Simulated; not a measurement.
# Ag2Ge2Hg, PBE: a self-consistent calculation at fixed positions

Program: an electronic-structure code (development build), plane waves with its own PAW datasets. The cell is a known structure type with other elements put in, at an estimated volume. It was generated, and needn't be a real material.

## Input

Lengths are in Å, energies in eV and positions fractional. Keys for the starting density, mixing and convergence are left out.

```yaml
crystal:
  lattice:
    - [0.0, 4.401791, 0.0]
    - [4.401791, 0.0, 0.0]
    - [2.200895, 2.200895, -5.555609]
  atoms:
    - { symbol: Ag, position: [0.75, 0.25, 0.5] }
    - { symbol: Ag, position: [0.25, 0.75, 0.5] }
    - { symbol: Ge, position: [0.389, 0.389, 0.222] }
    - { symbol: Ge, position: [0.611, 0.611, 0.778] }
    - { symbol: Hg, position: [0.0, 0.0, 0.0] }
kpoints:
  mp_grid: { grid: [5, 5, 3], shift: [0.5, 0.5, 0.5] }
magnetization:
  spin_polarized: false
scf:
  occupations: { method: cold, width: 0.0857 }
  lower_state_search: "off"
hamiltonian:
  pseudopotentials: { kind: paw }
  xc: pbe
basis:
  ecutwfc: 420
```

## Result

- Free energy: -37583.1673 eV per cell, -7516.6335 eV per atom (its zero depends on the PAW datasets)
- Energy extrapolated to zero smearing: -37583.1668 eV per cell
- Valence electrons: 86
- k-points at the start of the run: 24
- Spin: not polarised

Electrons near each atom are the smooth valence density's integral over a sphere (radii in Å: Ag 1.40, Ge 1.40, Hg 1.40). The spheres may overlap, only waves up to 11 Å⁻¹ are summed, and the values aren't ionic charges.

| Atom | Electrons |
|---|---|
| Ag 1 | 18.04 |
| Ag 2 | 18.04 |
| Ge 3 | 12.83 |
| Ge 4 | 12.83 |
| Hg 5 | 18.43 |

Long-wave Fourier components of the smooth valence density, as its integral over the cell times exp(-iG·r), in electrons:

| h k l | d, Å | Re | Im |
|---|---|---|---|
| 0 0 1 | 5.556 | -11.8 | 0.00 |
| 0 1 0 | 4.092 | -1.78 | 0.00 |
| 0 1 1 | 4.092 | -1.78 | 0.00 |
| 1 0 0 | 4.092 | -1.78 | 0.00 |
| 1 0 1 | 4.092 | -1.78 | 0.00 |
| 1 -1 0 | 3.112 | 6.65 | 0.00 |
| 1 1 1 | 3.112 | 6.67 | 0.00 |
| 0 1 2 | 2.834 | 21.1 | 0.00 |
| 0 1 -1 | 2.834 | 21.1 | 0.00 |
| 1 0 2 | 2.834 | 21.1 | 0.00 |
| 1 0 -1 | 2.834 | 21.1 | 0.00 |
| 0 0 2 | 2.778 | 18.2 | 0.00 |
| 1 1 0 | 2.715 | 37.9 | 0.00 |
| 1 1 2 | 2.715 | 37.9 | 0.00 |

This state isn't known to be the ground state.
